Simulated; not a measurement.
# F6V2, r2SCAN: a self-consistent calculation at fixed positions

Program: an electronic-structure code (development build), plane waves with its own PAW datasets. The cell is a known structure type with other elements put in, at an estimated volume. It was generated, and needn't be a real material.

## Input

Lengths are in Å, energies in eV and positions fractional. Keys for the starting density, mixing and convergence are left out.

```yaml
crystal:
  lattice:
    - [5.46191327, 0.0, 0.0]
    - [-2.73095714, 4.73015678, 0.0]
    - [-2.73095714, 1.57671555, 4.57089702]
  atoms:
    - { symbol: F, position: [0.8103, 0.75, 0.75] }
    - { symbol: F, position: [0.25, 0.3103, 0.75] }
    - { symbol: F, position: [0.6897, 0.1897, 0.75] }
    - { symbol: F, position: [0.1897, 0.25, 0.25] }
    - { symbol: F, position: [0.75, 0.6897, 0.25] }
    - { symbol: F, position: [0.3103, 0.8103, 0.25] }
    - { symbol: V, position: [0.0, 0.0, 0.0] }
    - { symbol: V, position: [0.5, 0.5, 0.5] }
kpoints:
  mp_grid: { grid: [4, 4, 4], shift: [0.0, 0.0, 0.0] }
magnetization:
  spin_polarized: true
scf:
  occupations: { method: gaussian, width: 0.1924 }
hamiltonian:
  pseudopotentials: { kind: paw }
  xc: r2scan
total_charge: -1
basis:
  ecutwfc: 500
```

## Result

- Free energy: -10696.9057 eV per cell, -1337.1132 eV per atom (its zero depends on the PAW datasets)
- Energy extrapolated to zero smearing: -10696.8629 eV per cell
- Valence electrons: 69
- k-points at the start of the run: 13
- Spin: collinear
- Total spin moment of the cell: about 5.0 μB

Electrons near each atom are the smooth valence density's integral over a sphere (radii in Å: F 0.96, V 1.40). The spheres may overlap, only waves up to 11 Å⁻¹ are summed, and the values aren't ionic charges. The spin moments are the program's own, from other spheres that don't overlap.

| Atom | Electrons | Spin moment, μB |
|---|---|---|
| F 1 | 6.80 | 0.02 |
| F 2 | 6.80 | 0.02 |
| F 3 | 6.80 | 0.02 |
| F 4 | 6.80 | 0.02 |
| F 5 | 6.80 | 0.02 |
| F 6 | 6.80 | 0.02 |
| V 7 | 12.75 | 1.90 |
| V 8 | 12.75 | 1.90 |

Long-wave Fourier components of the smooth valence density, as its integral over the cell times exp(-iG·r), in electrons:

| h k l | d, Å | Re | Im |
|---|---|---|---|
| 1 0 -1 | 3.893 | 29.7 | 0.00 |
| 0 1 1 | 3.893 | 29.7 | 0.00 |
| 1 -1 0 | 3.893 | 29.7 | 0.00 |
| 1 0 1 | 2.776 | 6.63 | 0.00 |
| 0 1 -1 | 2.776 | 6.63 | 0.00 |
| 1 -1 -2 | 2.776 | 6.63 | 0.00 |
| 1 1 0 | 2.731 | 3.66 | 0.00 |
| 2 -1 -1 | 2.731 | 3.66 | 0.00 |
| 1 -2 -1 | 2.731 | 3.66 | 0.00 |
| 2 -1 -2 | 2.344 | -13.3 | 0.00 |
| 1 1 1 | 2.344 | -13.3 | 0.00 |
| 1 1 -1 | 2.344 | 13.3 | 0.00 |
| 1 -2 -2 | 2.344 | 13.3 | 0.00 |
| 2 -1 0 | 2.344 | 13.3 | 0.00 |

This state isn't known to be the ground state.
